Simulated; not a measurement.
# Mo4O8, a composed functional: a self-consistent calculation at fixed positions

Program: an electronic-structure code (development build), plane waves with its own PAW datasets. The cell is a slab in vacuum. It was generated, and needn't be a real material.

## Input

Lengths are in Å, energies in eV and positions fractional. Keys for the starting density, mixing and convergence are left out.

```yaml
crystal:
  lattice:
    - [5.054055, 0.0, 0.0]
    - [0.051066, -5.637177, 0.0]
    - [0.0, 0.0, 20.94055234]
  atoms:
    - { symbol: Mo, position: [0.971325, 0.612372, 0.59408903] }
    - { symbol: Mo, position: [0.497501, 0.443086, 0.47262371] }
    - { symbol: Mo, position: [0.993453, 0.135974, 0.58754113] }
    - { symbol: Mo, position: [0.525319, 0.900328, 0.47574065] }
    - { symbol: O, position: [0.219932, 0.938217, 0.4114696] }
    - { symbol: O, position: [0.712823, 0.696809, 0.4184936] }
    - { symbol: O, position: [0.776917, 0.394952, 0.53332302] }
    - { symbol: O, position: [0.274709, 0.634836, 0.5244094] }
    - { symbol: O, position: [0.689494, 0.178263, 0.42992949] }
    - { symbol: O, position: [0.183287, 0.456928, 0.40591098] }
    - { symbol: O, position: [0.311307, 0.17966, 0.51853121] }
    - { symbol: O, position: [0.787032, 0.858257, 0.54178091] }
kpoints:
  mp_grid: { grid: [4, 3, 1], shift: [0.0, 0.5, 0.0] }
magnetization:
  spin_polarized: false
scf:
  occupations: { method: fermi_dirac, width: 0.0403 }
  lower_state_search: "off"
hamiltonian:
  pseudopotentials: { kind: paw }
  xc: { exchange: { pbe: 0.46, slater: 0.54 }, correlation: lda }
efield:
  axis: 3
  dipole_correction: true
  amplitude: 0.039
basis:
  ecutwfc: 420
```

## Result

- Free energy: -24166.9791 eV per cell, -2013.9149 eV per atom (its zero depends on the PAW datasets)
- Energy extrapolated to zero smearing: -24166.9288 eV per cell
- Valence electrons: 104
- k-points at the start of the run: 7
- Spin: not polarised

Electrons near each atom are the smooth valence density's integral over a sphere (radii in Å: Mo 1.40, O 0.95). The spheres may overlap, only waves up to 11 Å⁻¹ are summed, and the values aren't ionic charges.

| Atom | Electrons |
|---|---|
| Mo 1 | 12.64 |
| Mo 2 | 13.32 |
| Mo 3 | 12.41 |
| Mo 4 | 13.19 |
| O 5 | 5.31 |
| O 6 | 5.53 |
| O 7 | 5.72 |
| O 8 | 5.69 |
| O 9 | 5.55 |
| O 10 | 5.27 |
| O 11 | 5.67 |
| O 12 | 5.75 |

Long-wave Fourier components of the smooth valence density, as the integral over the cell of the density times exp(-iG·r), in electrons:

| h k l | d, Å | Re | Im |
|---|---|---|---|
| 0 0 1 | 20.941 | -94.3 | 2.69 |
| 0 0 2 | 10.470 | 69.0 | -3.53 |
| 0 0 3 | 6.980 | -36.9 | 2.14 |
| 0 1 0 | 5.637 | -4.44 | 2.30 |
| 0 1 1 | 5.443 | 4.86 | -2.64 |
| 0 1 -1 | 5.443 | 2.84 | -1.28 |
| 0 0 4 | 5.235 | 8.08 | 0.33 |
| 1 0 0 | 5.054 | -0.30 | 4.17 |
| 0 1 2 | 4.963 | -4.13 | 2.19 |
| 0 1 -2 | 4.963 | -0.69 | -0.04 |
| 1 0 1 | 4.913 | 0.70 | 10.9 |
| 1 0 -1 | 4.913 | 6.68 | -18.9 |
| 1 0 2 | 4.551 | -7.63 | -21.8 |
| 1 0 -2 | 4.551 | -16.8 | 28.6 |

This state isn't known to be the ground state.
